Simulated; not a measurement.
# Zn2P2Nb, PBE: a self-consistent calculation at fixed positions

Program: an electronic-structure code (development build), plane waves with its own PAW datasets. The cell is a known structure type with other elements put in, at an estimated volume. It was generated, and needn't be a real material.

## Input

Lengths are in Å, energies in eV and positions fractional. Keys for the starting density, mixing and convergence are left out.

```yaml
crystal:
  lattice:
    - [1.98441, 3.437097, 0.0]
    - [-1.98441, 3.437097, 0.0]
    - [0.0, 0.0, 6.63339]
  atoms:
    - { symbol: Zn, position: [0.3333, 0.3334, 0.634] }
    - { symbol: Zn, position: [0.6667, 0.6666, 0.366] }
    - { symbol: P, position: [0.3333, 0.3334, 0.2589] }
    - { symbol: P, position: [0.6667, 0.6666, 0.7411] }
    - { symbol: Nb, position: [0.0, 0.0, 0.0] }
kpoints:
  mp_grid: { grid: [5, 5, 3], shift: [0.0, 0.0, 0.0] }
magnetization:
  spin_polarized: false
scf:
  occupations: { method: fermi_dirac }
  lower_state_search: "off"
hamiltonian:
  pseudopotentials: { kind: paw }
  xc: pbe
basis:
  ecutwfc: 420
```

## Result

- Free energy: -12701.6504 eV per cell, -2540.3301 eV per atom (its zero depends on the PAW datasets)
- Energy extrapolated to zero smearing: -12701.5952 eV per cell
- Valence electrons: 47
- k-points at the start of the run: 24
- Spin: not polarised

Electrons near each atom are the smooth valence density's integral over a sphere (radii in Å: Zn 1.40, P 1.39, Nb 1.40). The spheres may overlap, only waves up to 11 Å⁻¹ are summed, and the values aren't ionic charges.

| Atom | Electrons |
|---|---|
| Zn 1 | 11.44 |
| Zn 2 | 11.44 |
| P 3 | 4.67 |
| P 4 | 4.67 |
| Nb 5 | 10.99 |

Long-wave Fourier components of the smooth valence density, as its integral over the cell times exp(-iG·r), in electrons:

| h k l | d, Å | Re | Im |
|---|---|---|---|
| 0 0 1 | 6.633 | -3.93 | 0.00 |
| 0 1 0 | 3.437 | -3.61 | 0.00 |
| 1 0 0 | 3.437 | -3.60 | 0.00 |
| 1 1 0 | 3.437 | -3.60 | 0.00 |
| 0 0 2 | 3.317 | 1.10 | 0.00 |
| 0 1 1 | 3.052 | 20.4 | 0.00 |
| 0 1 -1 | 3.052 | 4.84 | 0.00 |
| 1 0 1 | 3.052 | 20.4 | 0.00 |
| 1 0 -1 | 3.052 | 4.83 | 0.00 |
| 1 1 1 | 3.052 | 4.83 | 0.00 |
| 1 1 -1 | 3.052 | 20.4 | 0.00 |
| 0 1 2 | 2.387 | -5.65 | 0.00 |
| 0 1 -2 | 2.387 | 19.0 | 0.00 |
| 1 0 2 | 2.387 | -5.66 | 0.00 |

This state isn't known to be the ground state.
